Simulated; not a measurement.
# Tl4F12Na2Mo2Ag, PBE: a self-consistent calculation at fixed positions

Program: an electronic-structure code (development build), plane waves with its own PAW datasets. The cell is a crystal's, with a point defect. It was generated, and needn't be a real material.

## Input

Lengths are in Å, energies in eV and positions fractional. Keys for the starting density, mixing and convergence are left out.

```yaml
crystal:
  lattice:
    - [-4.601963, -0.01658, 4.591696]
    - [4.391751, 0.06823, 4.381484]
    - [0.08481, 8.828324, 0.051651]
  atoms:
    - { symbol: Tl, position: [0.006575, 0.512303, 0.249236] }
    - { symbol: Tl, position: [0.506802, 0.992203, 0.755387] }
    - { symbol: Tl, position: [0.999937, 0.504492, 0.74889] }
    - { symbol: Tl, position: [0.49868, 0.016014, 0.247294] }
    - { symbol: F, position: [0.258248, 0.73512, 0.502653] }
    - { symbol: F, position: [0.759829, 0.227405, 0.005167] }
    - { symbol: F, position: [0.992601, 0.999961, 0.240287] }
    - { symbol: F, position: [0.506437, 0.507388, 0.732356] }
    - { symbol: F, position: [0.241095, 0.773622, 0.996334] }
    - { symbol: F, position: [0.745525, 0.26553, 0.498598] }
    - { symbol: F, position: [0.999173, 0.002585, 0.764654] }
    - { symbol: F, position: [0.496226, 0.49667, 0.271446] }
    - { symbol: F, position: [0.245701, 0.246568, 0.999677] }
    - { symbol: F, position: [0.727168, 0.723748, 0.500448] }
    - { symbol: F, position: [0.261482, 0.273739, 0.504503] }
    - { symbol: F, position: [0.760636, 0.764553, 0.997809] }
    - { symbol: Na, position: [0.993666, 0.002036, 0.505113] }
    - { symbol: Na, position: [0.505277, 0.494918, 0.002779] }
    - { symbol: Mo, position: [0.998792, 0.994987, 0.00186], spin: 2.0 }
    - { symbol: Mo, position: [0.516342, 0.505596, 0.493784], spin: 2.0 }
    - { symbol: Ag, position: [0.913302, 0.475516, 0.99498] }
kpoints:
  mp_grid: { grid: [3, 3, 2], shift: [0.5, 0.5, 0.5] }
magnetization:
  spin_polarized: true
scf:
  occupations: { method: fermi_dirac }
hamiltonian:
  pseudopotentials: { kind: paw }
  xc: pbe
basis:
  ecutwfc: 420
```

## Result

- Free energy: -75955.1990 eV per cell, -3616.9142 eV per atom (its zero depends on the PAW datasets)
- Energy extrapolated to zero smearing: -75955.1416 eV per cell
- Valence electrons: 201
- k-points at the start of the run: 9
- Spin: collinear

Electrons near each atom are the smooth valence density's integral over a sphere (radii in Å: Tl 1.40, F 0.96, Na 1.40, Mo 1.40, Ag 1.40). The spheres may overlap, only waves up to 11 Å⁻¹ are summed, and the values aren't ionic charges. The spin moments are the program's own, from other spheres that don't overlap.

| Atom | Electrons | Spin moment, μB |
|---|---|---|
| Tl 1 | 11.30 | 0.00 |
| Tl 2 | 11.08 | 0.00 |
| Tl 3 | 11.37 | 0.00 |
| Tl 4 | 11.09 | 0.01 |
| F 5 | 6.66 | 0.02 |
| F 6 | 6.83 | 0.03 |
| F 7 | 6.68 | 0.05 |
| F 8 | 6.69 | 0.03 |
| F 9 | 6.68 | 0.04 |
| F 10 | 6.68 | 0.04 |
| F 11 | 6.68 | 0.05 |
| F 12 | 6.73 | 0.06 |
| F 13 | 6.67 | 0.02 |
| F 14 | 6.74 | 0.07 |
| F 15 | 6.66 | 0.03 |
| F 16 | 6.74 | 0.03 |
| Na 17 | 8.32 | 0.00 |
| Na 18 | 8.37 | 0.00 |
| Mo 19 | 12.53 | 1.67 |
| Mo 20 | 12.76 | 1.48 |
| Ag 21 | 19.08 | 0.02 |

Long-wave Fourier components of the smooth valence density, as its integral over the cell times exp(-iG·r), in electrons:

| h k l | d, Å | Re | Im |
|---|---|---|---|
| 0 0 1 | 8.827 | 17.8 | 0.39 |
| 1 0 0 | 6.501 | 14.3 | 10.9 |
| 0 1 0 | 6.202 | -17.6 | -1.61 |
| 1 0 -1 | 5.247 | 26.4 | 6.29 |
| 1 0 1 | 5.221 | 24.9 | 8.42 |
| 0 1 1 | 5.128 | -2.50 | -2.57 |
| 0 1 -1 | 5.023 | 0.74 | -2.73 |
| 1 -1 0 | 4.492 | 9.32 | -6.58 |
| 1 1 0 | 4.483 | 11.8 | -8.74 |
| 0 0 2 | 4.413 | 39.4 | 1.16 |
| 1 -1 -1 | 4.036 | -13.1 | -5.86 |
| 1 1 1 | 4.017 | -9.78 | -7.82 |
| 1 1 -1 | 3.977 | -15.8 | -5.58 |
| 1 -1 1 | 3.973 | -16.0 | -6.82 |

This state isn't known to be the ground state.
